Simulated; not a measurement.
# Br6TeK2, PBE: a self-consistent calculation at fixed positions

Program: an electronic-structure code (development build), plane waves with its own PAW datasets. The cell matches entry 1534441 of the Crystallography Open Database, at 1.012 times its volume per atom.

## Input

Lengths are in Å, energies in eV and positions fractional. Keys for the starting density, mixing and convergence are left out.

```yaml
crystal:
  lattice:
    - [0.0, 5.411206, 5.411206]
    - [5.411206, 0.0, 5.411206]
    - [5.411206, 5.411206, 0.0]
  atoms:
    - { symbol: Br, position: [0.7518, 0.2482, 0.2482] }
    - { symbol: Br, position: [0.2482, 0.7518, 0.2482] }
    - { symbol: Br, position: [0.2482, 0.7518, 0.7518] }
    - { symbol: Br, position: [0.7518, 0.2482, 0.7518] }
    - { symbol: Br, position: [0.2482, 0.2482, 0.7518] }
    - { symbol: Br, position: [0.7518, 0.7518, 0.2482] }
    - { symbol: Te, position: [0.0, 0.0, 0.0] }
    - { symbol: K, position: [0.25, 0.25, 0.25] }
    - { symbol: K, position: [0.75, 0.75, 0.75] }
kpoints:
  mp_grid: { grid: [3, 3, 3], shift: [0.0, 0.0, 0.0] }
magnetization:
  spin_polarized: false
scf:
  occupations: { method: fermi_dirac }
  lower_state_search: "off"
hamiltonian:
  pseudopotentials: { kind: paw }
  xc: pbe
basis:
  ecutwfc: 420
```

## Result

- Free energy: -26763.7371 eV per cell, -2973.7486 eV per atom (its zero depends on the PAW datasets)
- Energy extrapolated to zero smearing: -26763.7371 eV per cell
- Valence electrons: 76
- k-points at the start of the run: 4
- Spin: not polarised

Electrons near each atom are the smooth valence density's integral over a sphere (radii in Å: Br 1.40, Te 1.40, K 1.40). The spheres may overlap, only waves up to 11 Å⁻¹ are summed, and the values aren't ionic charges.

| Atom | Electrons |
|---|---|
| Br 1 | 6.05 |
| Br 2 | 6.05 |
| Br 3 | 6.05 |
| Br 4 | 6.05 |
| Br 5 | 6.05 |
| Br 6 | 6.05 |
| Te 7 | 13.88 |
| K 8 | 7.77 |
| K 9 | 7.77 |

Long-wave Fourier components of the smooth valence density, as its integral over the cell times exp(-iG·r), in electrons:

| h k l | d, Å | Re | Im |
|---|---|---|---|
| 0 0 1 | 6.248 | 14.0 | 0.00 |
| 0 1 0 | 6.248 | 14.0 | 0.00 |
| 1 0 0 | 6.248 | 14.0 | 0.00 |
| 1 1 1 | 6.248 | 14.0 | 0.00 |
| 0 1 1 | 5.411 | 9.48 | 0.00 |
| 1 0 1 | 5.411 | 9.48 | 0.00 |
| 1 1 0 | 5.411 | 9.48 | 0.00 |
| 0 1 -1 | 3.826 | 14.7 | 0.00 |
| 1 0 -1 | 3.826 | 14.7 | 0.00 |
| 1 1 2 | 3.826 | 14.7 | 0.00 |
| 1 2 1 | 3.826 | 14.7 | 0.00 |
| 1 -1 0 | 3.826 | 14.7 | 0.00 |
| 2 1 1 | 3.826 | 14.7 | 0.00 |
| 0 1 2 | 3.263 | 9.78 | 0.00 |

This state isn't known to be the ground state.
